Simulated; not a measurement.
# Nb2O7K2Sr, PBE: a self-consistent calculation at fixed positions

Program: an electronic-structure code (development build), plane waves with its own PAW datasets. The cell is disordered. It was generated, and needn't be a real material.

## Input

Lengths are in Å, energies in eV and positions fractional. Keys for the starting density, mixing and convergence are left out.

```yaml
crystal:
  lattice:
    - [4.933234, -0.35839, -0.191957]
    - [-0.810672, 5.820356, 0.847832]
    - [0.244803, 0.11314, 6.761495]
  atoms:
    - { symbol: Nb, position: [0.30725, 0.988051, 0.571614] }
    - { symbol: Nb, position: [0.530283, 0.213225, 0.905179] }
    - { symbol: O, position: [0.209735, 0.418272, 0.984644] }
    - { symbol: O, position: [0.300931, 0.650096, 0.796902] }
    - { symbol: O, position: [0.947591, 0.410357, 0.146566] }
    - { symbol: O, position: [0.702653, 0.918299, 0.423395] }
    - { symbol: O, position: [0.104544, 0.112549, 0.144427] }
    - { symbol: O, position: [0.287921, 0.326047, 0.265493] }
    - { symbol: O, position: [0.879281, 0.084203, 0.588053] }
    - { symbol: K, position: [0.814347, 0.744123, 0.874549] }
    - { symbol: K, position: [0.736051, 0.46878, 0.469928] }
    - { symbol: Sr, position: [0.317149, 0.756119, 0.198757] }
kpoints:
  mp_grid: { grid: [4, 3, 3], shift: [0.5, 0.5, 0.0] }
magnetization:
  spin_polarized: false
scf:
  occupations: { method: fermi_dirac }
  lower_state_search: "off"
hamiltonian:
  pseudopotentials: { kind: paw }
  xc: pbe
basis:
  ecutwfc: 420
```

## Result

- Free energy: -19676.8774 eV per cell, -1639.7398 eV per atom (its zero depends on the PAW datasets)
- Energy extrapolated to zero smearing: -19676.6965 eV per cell
- Valence electrons: 96
- k-points at the start of the run: 18
- Spin: not polarised

Electrons near each atom are the smooth valence density's integral over a sphere (radii in Å: Nb 1.40, O 0.95, K 1.40, Sr 1.40). The spheres may overlap, only waves up to 11 Å⁻¹ are summed, and the values aren't ionic charges.

| Atom | Electrons |
|---|---|
| Nb 1 | 11.03 |
| Nb 2 | 11.03 |
| O 3 | 5.46 |
| O 4 | 5.49 |
| O 5 | 5.48 |
| O 6 | 5.47 |
| O 7 | 5.41 |
| O 8 | 5.46 |
| O 9 | 5.46 |
| K 10 | 8.00 |
| K 11 | 7.97 |
| Sr 12 | 8.18 |

Long-wave Fourier components of the smooth valence density, as its integral over the cell times exp(-iG·r), in electrons:

| h k l | d, Å | Re | Im |
|---|---|---|---|
| 0 0 1 | 6.683 | 3.38 | -0.94 |
| 0 1 0 | 5.730 | 4.31 | -5.69 |
| 1 0 0 | 4.835 | -3.89 | -8.68 |
| 0 1 1 | 4.732 | -18.4 | 1.24 |
| 1 -1 0 | 4.161 | -2.37 | -1.31 |
| 0 1 -1 | 4.047 | -8.19 | -9.81 |
| 1 0 1 | 3.974 | -4.22 | -15.7 |
| 1 0 -1 | 3.863 | 7.32 | -2.50 |
| 1 -1 -1 | 3.681 | -6.99 | 4.61 |
| 1 -1 1 | 3.400 | 8.07 | 1.53 |
| 1 1 0 | 3.357 | -4.48 | -1.53 |
| 0 0 2 | 3.341 | 6.44 | 0.62 |
| 1 1 1 | 3.145 | -14.7 | 15.7 |
| 0 1 2 | 3.106 | -0.64 | -15.1 |

This state isn't known to be the ground state.
